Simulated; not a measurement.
# Cr2F8Sr2, r2SCAN: a self-consistent calculation at fixed positions

Program: an electronic-structure code (development build), plane waves with its own PAW datasets. The cell is disordered. It was generated, and needn't be a real material.

## Input

Lengths are in Å, energies in eV and positions fractional. Keys for the starting density, mixing and convergence are left out.

```yaml
crystal:
  lattice:
    - [5.456094, -0.138832, -0.327968]
    - [-0.252366, 5.452532, -0.120836]
    - [-0.924298, -1.01791, 6.113075]
  atoms:
    - { symbol: Cr, position: [0.935918, 0.520753, 0.730813] }
    - { symbol: Cr, position: [0.444304, 0.714921, 0.94312] }
    - { symbol: F, position: [0.98267, 0.709935, 0.437149] }
    - { symbol: F, position: [0.012329, 0.000145, 0.341903] }
    - { symbol: F, position: [0.77787, 0.971635, 0.872365] }
    - { symbol: F, position: [0.133863, 0.507484, 0.184709] }
    - { symbol: F, position: [0.962609, 0.087006, 0.613639] }
    - { symbol: F, position: [0.054316, 0.203792, 0.990155] }
    - { symbol: F, position: [0.579165, 0.291149, 0.76251] }
    - { symbol: F, position: [0.222496, 0.012262, 0.796656] }
    - { symbol: Sr, position: [0.680918, 0.305373, 0.200496] }
    - { symbol: Sr, position: [0.466834, 0.852879, 0.473658] }
kpoints:
  mp_grid: { grid: [4, 4, 3], shift: [0.0, 0.5, 0.5] }
magnetization:
  spin_polarized: false
scf:
  occupations: { method: fermi_dirac }
  lower_state_search: "off"
hamiltonian:
  pseudopotentials: { kind: paw }
  xc: r2scan
basis:
  ecutwfc: 500
```

## Result

- Free energy: -20339.6940 eV per cell, -1694.9745 eV per atom (its zero depends on the PAW datasets)
- Energy extrapolated to zero smearing: -20339.4353 eV per cell
- Valence electrons: 104
- k-points at the start of the run: 24
- Spin: not polarised

Electrons near each atom are the smooth valence density's integral over a sphere (radii in Å: Cr 1.40, F 0.96, Sr 1.40). The spheres may overlap, only waves up to 11 Å⁻¹ are summed, and the values aren't ionic charges.

| Atom | Electrons |
|---|---|
| Cr 1 | 12.60 |
| Cr 2 | 12.75 |
| F 3 | 6.69 |
| F 4 | 6.68 |
| F 5 | 6.65 |
| F 6 | 6.65 |
| F 7 | 6.65 |
| F 8 | 6.63 |
| F 9 | 6.67 |
| F 10 | 6.65 |
| Sr 11 | 7.96 |
| Sr 12 | 7.98 |

Long-wave Fourier components of the smooth valence density, as its integral over the cell times exp(-iG·r), in electrons:

| h k l | d, Å | Re | Im |
|---|---|---|---|
| 0 0 1 | 6.019 | 6.42 | 16.2 |
| 0 1 0 | 5.341 | 4.67 | 3.57 |
| 1 0 0 | 5.323 | 16.1 | 3.35 |
| 1 0 -1 | 4.504 | -6.97 | -2.83 |
| 0 1 -1 | 4.450 | -6.92 | -8.96 |
| 1 -1 0 | 3.996 | -8.54 | 6.10 |
| 0 1 1 | 3.655 | -4.25 | -2.02 |
| 1 0 1 | 3.615 | -15.5 | -5.16 |
| 1 1 0 | 3.579 | 8.77 | -9.61 |
| 1 1 -1 | 3.538 | -6.23 | -2.22 |
| 1 -1 -1 | 3.356 | -3.45 | 17.2 |
| 1 -1 1 | 3.303 | 4.63 | 14.3 |
| 0 0 2 | 3.009 | -7.70 | 12.1 |
| 1 0 -2 | 2.905 | -9.62 | -0.86 |

This state isn't known to be the ground state.
